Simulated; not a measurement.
# Ag2Ga2Se4S, a composed functional: a self-consistent calculation at fixed positions

Program: an electronic-structure code (development build), plane waves with its own PAW datasets. The cell is a crystal's, with a point defect. It was generated, and needn't be a real material.

## Input

Lengths are in Å, energies in eV and positions fractional. Keys for the starting density, mixing and convergence are left out.

```yaml
crystal:
  lattice:
    - [-0.001879, 6.211344, -0.011663]
    - [6.206934, -0.001879, 0.00225]
    - [3.100478, 3.115355, -5.650301]
  atoms:
    - { symbol: Ag, position: [0.990979, 0.992834, 0.002819] }
    - { symbol: Ag, position: [0.783152, 0.250853, 0.483514] }
    - { symbol: Ga, position: [0.493554, 0.515873, 0.007576] }
    - { symbol: Ga, position: [0.229786, 0.725494, 0.490087] }
    - { symbol: Se, position: [0.36474, 0.389439, 0.73826] }
    - { symbol: Se, position: [0.587489, 0.121299, 0.26557] }
    - { symbol: Se, position: [0.846608, 0.868269, 0.76721] }
    - { symbol: Se, position: [0.131611, 0.635764, 0.240138] }
    - { symbol: S, position: [0.783147, 0.772061, 0.484428] }
kpoints:
  mp_grid: { grid: [4, 4, 3], shift: [0.0, 0.0, 0.0] }
magnetization:
  spin_polarized: false
scf:
  occupations: { method: fermi_dirac }
  lower_state_search: "off"
hamiltonian:
  pseudopotentials: { kind: paw }
  xc:
    exchange: { pbe: { weight: 1.0, kappa: 1.242, mu: 0.1509 } }
    correlation: { pbe: { weight: 1.0, beta: 0.0427 } }
basis:
  ecutwfc: 420
```

## Result

- Free energy: -45281.1904 eV per cell, -5031.2434 eV per atom (its zero depends on the PAW datasets)
- Energy extrapolated to zero smearing: -45281.1252 eV per cell
- Valence electrons: 134
- k-points at the start of the run: 26
- Spin: not polarised

Electrons near each atom are the smooth valence density's integral over a sphere (radii in Å: Ag 1.40, Ga 1.40, Se 1.40, S 1.32). The spheres may overlap, only waves up to 11 Å⁻¹ are summed, and the values aren't ionic charges.

| Atom | Electrons |
|---|---|
| Ag 1 | 18.09 |
| Ag 2 | 18.07 |
| Ga 3 | 11.96 |
| Ga 4 | 11.92 |
| Se 5 | 14.96 |
| Se 6 | 14.96 |
| Se 7 | 15.07 |
| Se 8 | 15.18 |
| S 9 | 5.25 |

Long-wave Fourier components of the smooth valence density, as its integral over the cell times exp(-iG·r), in electrons:

| h k l | d, Å | Re | Im |
|---|---|---|---|
| 0 0 1 | 5.646 | -4.62 | -3.74 |
| 1 0 1 | 5.451 | 0.27 | -7.47 |
| 0 1 0 | 5.441 | 3.76 | 3.16 |
| 0 1 1 | 5.438 | 5.81 | 4.05 |
| 1 0 0 | 5.434 | 7.28 | 7.95 |
| 1 -1 0 | 4.392 | 4.29 | 5.50 |
| 1 1 1 | 4.389 | 4.48 | -3.31 |
| 1 -1 1 | 3.472 | 38.3 | 46.6 |
| 1 1 2 | 3.469 | 45.3 | -43.6 |
| 1 1 0 | 3.462 | 39.2 | 48.1 |
| 1 -1 -1 | 3.461 | 50.0 | -48.5 |
| 1 0 2 | 3.224 | 3.79 | 9.51 |
| 0 1 -1 | 3.219 | 6.07 | 6.98 |
| 0 1 2 | 3.217 | 4.16 | 4.51 |

This state isn't known to be the ground state.
